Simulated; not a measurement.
# F4Au2I2, r2SCAN: a self-consistent calculation at fixed positions

Program: an electronic-structure code (development build), plane waves with its own PAW datasets. The cell is a known structure type with other elements put in, at an estimated volume. It was generated, and needn't be a real material.

## Input

Lengths are in Å, energies in eV and positions fractional. Keys for the starting density, mixing and convergence are left out.

```yaml
crystal:
  lattice:
    - [3.473193, 0.0, 0.0]
    - [0.0, 10.771522, 0.0]
    - [0.0, 0.0, 4.059765]
  atoms:
    - { symbol: F, position: [0.5, 0.08158, 0.19745] }
    - { symbol: F, position: [0.5, 0.41842, 0.19745] }
    - { symbol: F, position: [0.5, 0.91842, 0.80255] }
    - { symbol: F, position: [0.5, 0.58158, 0.80255] }
    - { symbol: Au, position: [0.0, 0.0, 0.5] }
    - { symbol: Au, position: [0.0, 0.5, 0.5] }
    - { symbol: I, position: [0.0, 0.25, 0.73103] }
    - { symbol: I, position: [0.0, 0.75, 0.26897] }
kpoints:
  mp_grid: { grid: [5, 2, 5], shift: [0.5, 0.5, 0.5] }
magnetization:
  spin_polarized: false
scf:
  occupations: { method: fermi_dirac }
  lower_state_search: "off"
hamiltonian:
  pseudopotentials: { kind: paw }
  xc: r2scan
basis:
  ecutwfc: 500
```

## Result

- Free energy: -44614.3442 eV per cell, -5576.7930 eV per atom (its zero depends on the PAW datasets)
- Energy extrapolated to zero smearing: -44614.2125 eV per cell
- Valence electrons: 100
- k-points at the start of the run: 9
- Spin: not polarised

Electrons near each atom are the smooth valence density's integral over a sphere (radii in Å: F 0.96, Au 1.40, I 1.40). The spheres may overlap, only waves up to 11 Å⁻¹ are summed, and the values aren't ionic charges.

| Atom | Electrons |
|---|---|
| F 1 | 6.62 |
| F 2 | 6.62 |
| F 3 | 6.62 |
| F 4 | 6.62 |
| Au 5 | 17.51 |
| Au 6 | 17.51 |
| I 7 | 14.88 |
| I 8 | 14.88 |

Long-wave Fourier components of the smooth valence density, as its integral over the cell times exp(-iG·r), in electrons:

| h k l | d, Å | Re | Im |
|---|---|---|---|
| 0 2 0 | 5.386 | 17.5 | 0.00 |
| 0 0 1 | 4.060 | -23.4 | 0.00 |
| 0 1 1 | 3.799 | 12.2 | 0.00 |
| 0 1 -1 | 3.799 | -12.2 | 0.00 |
| 1 0 0 | 3.473 | 25.1 | 0.00 |
| 0 2 1 | 3.242 | -18.3 | 0.00 |
| 0 2 -1 | 3.242 | -18.3 | 0.00 |
| 1 2 0 | 2.919 | -8.05 | 0.00 |
| 1 -2 0 | 2.919 | -8.05 | 0.00 |
| 0 4 0 | 2.693 | 29.8 | 0.00 |
| 0 3 1 | 2.689 | -37.2 | 0.00 |
| 0 3 -1 | 2.689 | 37.2 | 0.00 |
| 1 0 1 | 2.639 | -29.5 | 0.00 |
| 1 0 -1 | 2.639 | -29.5 | 0.00 |

This state isn't known to be the ground state.
